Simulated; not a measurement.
# Cl8NiLi6, PBE +U: a self-consistent calculation at fixed positions

Program: an electronic-structure code (development build), plane waves with its own PAW datasets. The cell is a known structure type with other elements put in, at an estimated volume. It was generated, and needn't be a real material.

## Input

Lengths are in Å, energies in eV and positions fractional. Keys for the starting density, mixing and convergence are left out.

```yaml
crystal:
  lattice:
    - [0.0, 5.212124, 5.212124]
    - [5.212124, 0.0, 5.212124]
    - [5.212124, 5.212124, 0.0]
  atoms:
    - { symbol: Cl, position: [0.25, 0.25, 0.25] }
    - { symbol: Cl, position: [0.75, 0.75, 0.75] }
    - { symbol: Ni, position: [0.0, 0.0, 0.0], spin: 2.0 }
    - { symbol: Li, position: [0.5, 0.0, 0.0] }
    - { symbol: Li, position: [0.5, 0.0, 0.5] }
    - { symbol: Li, position: [0.0, 0.5, 0.5] }
    - { symbol: Li, position: [0.0, 0.5, 0.0] }
    - { symbol: Li, position: [0.5, 0.5, 0.0] }
    - { symbol: Li, position: [0.0, 0.0, 0.5] }
    - { symbol: Cl, position: [0.755, 0.245, 0.245] }
    - { symbol: Cl, position: [0.245, 0.755, 0.245] }
    - { symbol: Cl, position: [0.245, 0.755, 0.755] }
    - { symbol: Cl, position: [0.755, 0.245, 0.755] }
    - { symbol: Cl, position: [0.245, 0.245, 0.755] }
    - { symbol: Cl, position: [0.755, 0.755, 0.245] }
kpoints:
  mp_grid: { grid: [3, 3, 3], shift: [0.0, 0.0, 0.0] }
magnetization:
  spin_polarized: true
scf:
  occupations: { method: fermi_dirac }
hamiltonian:
  pseudopotentials: { kind: paw }
  xc: pbe
  hubbard:
    sites: [{ species: Ni, l: d, u_eff: 5.11 }]
    projectors: all-electron-ortho-atomic
basis:
  ecutwfc: 420
```

## Result

- Free energy: -15726.4255 eV per cell, -1048.4284 eV per atom (its zero depends on the PAW datasets)
- Energy extrapolated to zero smearing: -15726.4255 eV per cell
- Valence electrons: 92
- k-points at the start of the run: 4
- Spin: collinear
- Total spin moment of the cell: about 2.0 μB

Electrons near each atom are the smooth valence density's integral over a sphere (radii in Å: Cl 1.28, Ni 1.38, Li 1.40). The spheres may overlap, only waves up to 11 Å⁻¹ are summed, and the values aren't ionic charges. The spin moments are the program's own, from other spheres that don't overlap.

| Atom | Electrons | Spin moment, μB |
|---|---|---|
| Cl 1 | 6.25 | 0.00 |
| Cl 2 | 6.25 | 0.00 |
| Ni 3 | 16.88 | 1.71 |
| Li 4 | 2.58 | 0.00 |
| Li 5 | 2.58 | 0.00 |
| Li 6 | 2.58 | 0.00 |
| Li 7 | 2.58 | 0.00 |
| Li 8 | 2.58 | 0.00 |
| Li 9 | 2.58 | 0.00 |
| Cl 10 | 6.23 | 0.04 |
| Cl 11 | 6.23 | 0.04 |
| Cl 12 | 6.23 | 0.04 |
| Cl 13 | 6.23 | 0.04 |
| Cl 14 | 6.23 | 0.04 |
| Cl 15 | 6.23 | 0.04 |

Eigenvalues of the Hubbard occupation matrices (spin up; spin down):

- Ni 3 3d: 1.00 1.00 1.00 1.00 1.00; 0.16 0.16 1.00 1.00 1.00

Long-wave Fourier components of the smooth valence density, as its integral over the cell times exp(-iG·r), in electrons:

| h k l | d, Å | Re | Im |
|---|---|---|---|
| 0 0 1 | 6.018 | 17.5 | 0.00 |
| 0 1 0 | 6.018 | 17.5 | 0.00 |
| 1 0 0 | 6.018 | 17.5 | 0.00 |
| 1 1 1 | 6.018 | 17.5 | 0.00 |
| 0 1 1 | 5.212 | 11.3 | 0.00 |
| 1 0 1 | 5.212 | 11.3 | 0.00 |
| 1 1 0 | 5.212 | 11.3 | 0.00 |
| 0 1 -1 | 3.686 | 10.6 | 0.00 |
| 1 0 -1 | 3.686 | 10.6 | 0.00 |
| 1 1 2 | 3.686 | 10.6 | 0.00 |
| 1 2 1 | 3.686 | 10.6 | 0.00 |
| 1 -1 0 | 3.686 | 10.6 | 0.00 |
| 2 1 1 | 3.686 | 10.6 | 0.00 |
| 0 1 2 | 3.143 | 13.4 | 0.00 |

This state isn't known to be the ground state.
